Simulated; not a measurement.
# F6InTa, B3LYP: a self-consistent calculation at fixed positions

Program: an electronic-structure code (development build), plane waves with its own PAW datasets. The cell is a known structure type with other elements put in, at an estimated volume. It was generated, and needn't be a real material.

## Input

Lengths are in Å, energies in eV and positions fractional. Keys for the starting density, mixing and convergence are left out.

```yaml
crystal:
  lattice:
    - [5.373654, 0.0, 0.0]
    - [-2.686827, 4.653725, 0.0]
    - [-2.686827, 1.551242, 4.742049]
  atoms:
    - { symbol: F, position: [0.385, 0.96, 0.21] }
    - { symbol: F, position: [0.04, 0.215, 0.21] }
    - { symbol: F, position: [0.785, 0.615, 0.21] }
    - { symbol: F, position: [0.615, 0.04, 0.79] }
    - { symbol: F, position: [0.96, 0.785, 0.79] }
    - { symbol: F, position: [0.215, 0.385, 0.79] }
    - { symbol: In, position: [0.0, 0.0, 0.0] }
    - { symbol: Ta, position: [0.5, 0.5, 0.5] }
kpoints:
  mp_grid: { grid: [3, 3, 2], shift: [0, 0, 0] }
magnetization:
  spin_polarized: false
scf:
  occupations: { method: fermi_dirac }
hamiltonian:
  pseudopotentials: { kind: paw }
  xc: b3lyp
basis:
  ecutwfc: 420
```

## Result

The hybrid ran on the mesh above. Its free energy and density were then corrected to a 4×4×4 mesh, by adding the change that a BLYP run showed between the two meshes.

- Free energy: -20419.4505 eV per cell, -2552.4313 eV per atom (its zero depends on the PAW datasets)
- Valence electrons: 68
- k-points at the start of the run: 10
- Spin: not polarised

Electrons near each atom are the smooth valence density's integral over a sphere (radii in Å: F 0.96, In 1.40, Ta 1.40). The spheres may overlap, only waves up to 11 Å⁻¹ are summed, and the values aren't ionic charges.

| Atom | Electrons |
|---|---|
| F 1 | 6.78 |
| F 2 | 6.78 |
| F 3 | 6.78 |
| F 4 | 6.78 |
| F 5 | 6.78 |
| F 6 | 6.78 |
| In 7 | 12.94 |
| Ta 8 | 10.35 |

Long-wave Fourier components of the smooth valence density, as its integral over the cell times exp(-iG·r), in electrons:

| h k l | d, Å | Re | Im |
|---|---|---|---|
| 0 0 1 | 4.742 | 10.3 | 0.00 |
| 0 1 0 | 4.423 | 6.46 | 0.00 |
| 1 0 0 | 4.423 | 6.41 | 0.00 |
| 1 -1 -1 | 4.423 | 6.29 | 0.00 |
| 1 0 -1 | 3.894 | 17.3 | 0.00 |
| 1 -1 0 | 3.894 | 17.5 | 0.00 |
| 0 1 1 | 3.894 | 17.4 | 0.00 |
| 0 1 -1 | 2.826 | 14.8 | 0.00 |
| 1 0 1 | 2.826 | 15.2 | 0.00 |
| 1 -1 -2 | 2.826 | 15.2 | 0.00 |
| 1 1 0 | 2.687 | -2.16 | 0.00 |
| 1 -2 -1 | 2.687 | -2.00 | 0.00 |
| 2 -1 -1 | 2.687 | -1.94 | 0.00 |
| 0 1 2 | 2.428 | -2.99 | 0.00 |

This state isn't known to be the ground state.
